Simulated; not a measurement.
# Cl4Be2, PBE: a self-consistent calculation at fixed positions

Program: an electronic-structure code (development build), plane waves with its own PAW datasets. The cell is a slab in vacuum. It was generated, and needn't be a real material.

## Input

Lengths are in Å, energies in eV and positions fractional. Keys for the starting density, mixing and convergence are left out.

```yaml
crystal:
  lattice:
    - [5.957169, 0.0, 0.0]
    - [2.013719, -4.697545, 0.0]
    - [0.0, 0.0, 22.18545475]
  atoms:
    - { symbol: Cl, position: [0.858774, 0.359571, 0.52175914] }
    - { symbol: Cl, position: [0.609399, 0.965402, 0.47896114] }
    - { symbol: Cl, position: [0.377131, 0.51566, 0.58438604] }
    - { symbol: Cl, position: [0.168316, 0.7191, 0.41561396] }
    - { symbol: Be, position: [0.657482, 0.161047, 0.55908902] }
    - { symbol: Be, position: [0.902287, 0.087115, 0.44934625] }
kpoints:
  mp_grid: { grid: [4, 4, 1], shift: [0.0, 0.5, 0.0] }
magnetization:
  spin_polarized: false
scf:
  occupations: { method: fermi_dirac }
hamiltonian:
  pseudopotentials: { kind: paw }
  xc: pbe
basis:
  ecutwfc: 420
```

## Result

- Free energy: -4508.9272 eV per cell, -751.4879 eV per atom (its zero depends on the PAW datasets)
- Energy extrapolated to zero smearing: -4508.9272 eV per cell
- Valence electrons: 32
- k-points at the start of the run: 8
- Spin: not polarised

Electrons near each atom are the smooth valence density's integral over a sphere (radii in Å: Cl 1.28, Be 1.31). The spheres may overlap, only waves up to 11 Å⁻¹ are summed, and the values aren't ionic charges.

| Atom | Electrons |
|---|---|
| Cl 1 | 6.28 |
| Cl 2 | 6.24 |
| Cl 3 | 6.22 |
| Cl 4 | 6.18 |
| Be 5 | 2.04 |
| Be 6 | 1.82 |

Long-wave Fourier components of the smooth valence density, as its integral over the cell times exp(-iG·r), in electrons:

| h k l | d, Å | Re | Im |
|---|---|---|---|
| 0 0 1 | 22.186 | -29.2 | 0.11 |
| 0 0 2 | 11.093 | 22.0 | -0.18 |
| 0 0 3 | 7.395 | -12.8 | 0.19 |
| 0 0 4 | 5.546 | 4.44 | -0.14 |
| 1 0 0 | 5.475 | -1.90 | 0.30 |
| 1 0 1 | 5.316 | 0.96 | -4.40 |
| 1 0 -1 | 5.316 | 2.41 | 1.58 |
| 1 0 2 | 4.910 | 0.10 | 8.95 |
| 1 0 -2 | 4.910 | -2.38 | -0.51 |
| 0 1 0 | 4.697 | -3.35 | 1.56 |
| 0 1 1 | 4.596 | 5.86 | -4.35 |
| 0 1 -1 | 4.596 | -0.84 | 2.65 |
| 1 1 0 | 4.563 | 5.88 | 4.94 |
| 1 1 1 | 4.469 | -3.80 | -3.23 |

This state isn't known to be the ground state.
